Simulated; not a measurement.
# Bi2Sb2O8, r2SCAN: a self-consistent calculation at fixed positions

Program: an electronic-structure code (development build), plane waves with its own PAW datasets. The cell is a crystal's, with a point defect. It was generated, and needn't be a real material.

## Input

Lengths are in Å, energies in eV and positions fractional. Keys for the starting density, mixing and convergence are left out.

```yaml
crystal:
  lattice:
    - [0.009707, 4.860775, 0.027237]
    - [5.394964, 0.010848, -0.005019]
    - [-1.559865, 2.394838, -5.818506]
  atoms:
    - { symbol: Bi, position: [0.741657, 0.753782, 0.516069] }
    - { symbol: Sb, position: [0.248525, 0.248763, 0.49714] }
    - { symbol: Sb, position: [0.020915, 0.010326, 0.001375] }
    - { symbol: Bi, position: [0.459128, 0.478352, 0.988905] }
    - { symbol: O, position: [0.963264, 0.941772, 0.682875] }
    - { symbol: O, position: [0.178199, 0.529028, 0.309853] }
    - { symbol: O, position: [0.984677, 0.052053, 0.307003] }
    - { symbol: O, position: [0.805799, 0.461106, 0.692274] }
    - { symbol: O, position: [0.331675, 0.206819, 0.896386] }
    - { symbol: O, position: [0.735546, 0.320111, 0.136174] }
    - { symbol: O, position: [0.687395, 0.825611, 0.090744] }
    - { symbol: O, position: [0.291783, 0.687102, 0.884182] }
kpoints:
  mp_grid: { grid: [4, 4, 3], shift: [0.0, 0.5, 0.5] }
magnetization:
  spin_polarized: false
scf:
  occupations: { method: fermi_dirac }
  lower_state_search: "off"
hamiltonian:
  pseudopotentials: { kind: paw }
  xc: r2scan
basis:
  ecutwfc: 500
```

## Result

- Free energy: -42357.1749 eV per cell, -3529.7646 eV per atom (its zero depends on the PAW datasets)
- Energy extrapolated to zero smearing: -42357.1749 eV per cell
- Valence electrons: 108
- k-points at the start of the run: 24
- Spin: not polarised

Electrons near each atom are the smooth valence density's integral over a sphere (radii in Å: Bi 1.40, Sb 1.40, O 0.95). The spheres may overlap, only waves up to 11 Å⁻¹ are summed, and the values aren't ionic charges.

| Atom | Electrons |
|---|---|
| Bi 1 | 12.92 |
| Sb 2 | 12.79 |
| Sb 3 | 14.25 |
| Bi 4 | 14.53 |
| O 5 | 5.82 |
| O 6 | 5.79 |
| O 7 | 5.81 |
| O 8 | 5.78 |
| O 9 | 6.21 |
| O 10 | 5.74 |
| O 11 | 5.77 |
| O 12 | 5.99 |

Long-wave Fourier components of the smooth valence density, as the integral over the cell of the density times exp(-iG·r), in electrons:

| h k l | d, Å | Re | Im |
|---|---|---|---|
| 0 0 1 | 5.833 | 8.74 | 1.37 |
| 0 1 0 | 5.212 | -0.02 | -3.09 |
| 0 1 -1 | 4.508 | 4.08 | -0.10 |
| 1 0 0 | 4.505 | 8.37 | -2.05 |
| 1 0 1 | 4.469 | -7.23 | -6.57 |
| 1 1 0 | 3.592 | 5.88 | 3.15 |
| 1 -1 1 | 3.570 | 8.27 | 3.00 |
| 0 1 1 | 3.467 | -2.60 | -1.59 |
| 1 -1 0 | 3.250 | 37.2 | 3.04 |
| 1 1 1 | 3.239 | 33.2 | 1.00 |
| 1 0 -1 | 3.053 | -9.47 | -0.56 |
| 1 0 2 | 3.020 | 15.0 | -8.29 |
| 0 0 2 | 2.917 | 22.1 | -0.37 |
| 1 1 -1 | 2.905 | 25.0 | 2.23 |

This state isn't known to be the ground state.
